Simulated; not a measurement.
# Si2B4, LDA: a self-consistent calculation at fixed positions

Program: an electronic-structure code (development build), plane waves with its own PAW datasets. The cell is a known structure type with other elements put in, at an estimated volume. It was generated, and needn't be a real material.

## Input

Lengths are in Å, energies in eV and positions fractional. Keys for the starting density, mixing and convergence are left out.

```yaml
crystal:
  lattice:
    - [1.48639, 2.5745, 0.0]
    - [-1.48639, 2.5745, 0.0]
    - [0.0, 0.0, 7.665673]
  atoms:
    - { symbol: Si, position: [0.3333, 0.3334, 0.25] }
    - { symbol: Si, position: [0.6666, 0.6667, 0.75] }
    - { symbol: B, position: [0.3333, 0.3334, 0.548] }
    - { symbol: B, position: [0.6666, 0.6667, 0.048] }
    - { symbol: B, position: [0.3333, 0.3334, 0.952] }
    - { symbol: B, position: [0.6667, 0.6667, 0.452] }
kpoints:
  mp_grid: { grid: [7, 7, 3], shift: [0.0, 0.0, 0.0] }
magnetization:
  spin_polarized: false
scf:
  occupations: { method: fermi_dirac, width: 0.0166 }
  lower_state_search: "off"
hamiltonian:
  pseudopotentials: { kind: paw }
  xc: lda
basis:
  ecutwfc: 420
```

## Result

- Free energy: -1812.1622 eV per cell, -302.0270 eV per atom (its zero depends on the PAW datasets)
- Energy extrapolated to zero smearing: -1812.1612 eV per cell
- Valence electrons: 20
- k-points at the start of the run: 74
- Spin: not polarised

Electrons near each atom are the smooth valence density's integral over a sphere (radii in Å: Si 1.40, B 1.15). The spheres may overlap, only waves up to 11 Å⁻¹ are summed, and the values aren't ionic charges.

| Atom | Electrons |
|---|---|
| Si 1 | 3.57 |
| Si 2 | 3.57 |
| B 3 | 3.03 |
| B 4 | 3.03 |
| B 5 | 3.03 |
| B 6 | 3.03 |

Long-wave Fourier components of the smooth valence density, as its integral over the cell times exp(-iG·r), in electrons:

| h k l | d, Å | Re | Im |
|---|---|---|---|
| 0 0 2 | 3.833 | 2.68 | 0.00 |
| 0 1 0 | 2.575 | -2.67 | 0.00 |
| 1 0 0 | 2.575 | -2.67 | 0.00 |
| 1 1 0 | 2.575 | -2.67 | 0.00 |
| 0 1 1 | 2.441 | 0.18 | 0.00 |
| 0 1 -1 | 2.441 | -0.18 | 0.00 |
| 1 0 1 | 2.441 | 0.18 | 0.00 |
| 1 0 -1 | 2.441 | -0.18 | 0.00 |
| 1 1 1 | 2.441 | -0.18 | 0.00 |
| 1 1 -1 | 2.441 | 0.18 | 0.00 |
| 0 1 2 | 2.137 | -0.85 | 0.00 |
| 0 1 -2 | 2.137 | -0.85 | 0.00 |
| 1 0 2 | 2.137 | -0.85 | 0.00 |
| 1 0 -2 | 2.137 | -0.85 | 0.00 |

This state isn't known to be the ground state.
